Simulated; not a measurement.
# Gd3Al7Ag2, r2SCAN: a self-consistent calculation at fixed positions

Program: an electronic-structure code (development build), plane waves with its own PAW datasets. The cell is strained, with displaced atoms. It was generated, and needn't be a real material.

## Input

Lengths are in Å, energies in eV and positions fractional. Keys for the starting density, mixing and convergence are left out.

```yaml
crystal:
  lattice:
    - [2.70417, 4.753148, 0.120636]
    - [-2.751671, 4.780573, 0.14237]
    - [-0.018499, -2.938028, 8.456572]
  atoms:
    - { symbol: Gd, position: [0.9938, 0.005056, 0.000912] }
    - { symbol: Gd, position: [0.154475, 0.131641, 0.418307] }
    - { symbol: Gd, position: [0.849727, 0.838301, 0.579824] }
    - { symbol: Al, position: [0.5876, 0.076218, 0.23838] }
    - { symbol: Al, position: [0.576459, 0.60106, 0.261004] }
    - { symbol: Al, position: [0.071271, 0.586881, 0.240605] }
    - { symbol: Al, position: [0.402592, 0.903227, 0.737952] }
    - { symbol: Al, position: [0.90278, 0.436739, 0.752449] }
    - { symbol: Al, position: [0.389532, 0.437822, 0.748058] }
    - { symbol: Al, position: [0.494079, 0.51415, 0.495739] }
    - { symbol: Ag, position: [0.346159, 0.326132, 0.014341] }
    - { symbol: Ag, position: [0.667678, 0.652679, 0.981146] }
kpoints:
  mp_grid: { grid: [4, 4, 2], shift: [0.0, 0.0, 0.0] }
magnetization:
  spin_polarized: false
scf:
  occupations: { method: methfessel_paxton, width: 0.0127 }
hamiltonian:
  pseudopotentials: { kind: paw }
  xc: r2scan
basis:
  ecutwfc: 500
```

## Result

- Free energy: -47009.6332 eV per cell, -3917.4694 eV per atom (its zero depends on the PAW datasets)
- Energy extrapolated to zero smearing: -47009.6331 eV per cell
- Valence electrons: 113
- k-points at the start of the run: 20
- Spin: not polarised

Electrons near each atom are the smooth valence density's integral over a sphere (radii in Å: Gd 1.40, Al 1.40, Ag 1.40). The spheres may overlap, only waves up to 11 Å⁻¹ are summed, and the values aren't ionic charges.

| Atom | Electrons |
|---|---|
| Gd 1 | 15.85 |
| Gd 2 | 15.97 |
| Gd 3 | 16.00 |
| Al 4 | 2.33 |
| Al 5 | 2.32 |
| Al 6 | 2.30 |
| Al 7 | 2.33 |
| Al 8 | 2.36 |
| Al 9 | 2.30 |
| Al 10 | 2.34 |
| Ag 11 | 18.36 |
| Ag 12 | 18.39 |

Long-wave Fourier components of the smooth valence density, as its integral over the cell times exp(-iG·r), in electrons:

| h k l | d, Å | Re | Im |
|---|---|---|---|
| 0 0 1 | 8.534 | 20.7 | 0.19 |
| 0 1 0 | 4.703 | 9.98 | 0.99 |
| 1 0 0 | 4.654 | 9.08 | 0.85 |
| 1 1 -1 | 4.635 | 12.8 | 1.73 |
| 1 1 0 | 4.546 | -8.73 | -1.17 |
| 0 1 -1 | 4.407 | -3.21 | -1.31 |
| 1 0 -1 | 4.394 | -3.04 | 1.41 |
| 0 0 2 | 4.267 | 50.6 | 0.54 |
| 0 1 1 | 3.881 | -26.0 | -4.82 |
| 1 0 1 | 3.834 | -25.5 | 1.34 |
| 1 1 -2 | 3.722 | -27.7 | -1.62 |
| 1 1 1 | 3.588 | -2.07 | -0.29 |
| 1 0 -2 | 3.433 | -6.34 | 1.58 |
| 0 1 -2 | 3.426 | -5.07 | -1.34 |

This state isn't known to be the ground state.
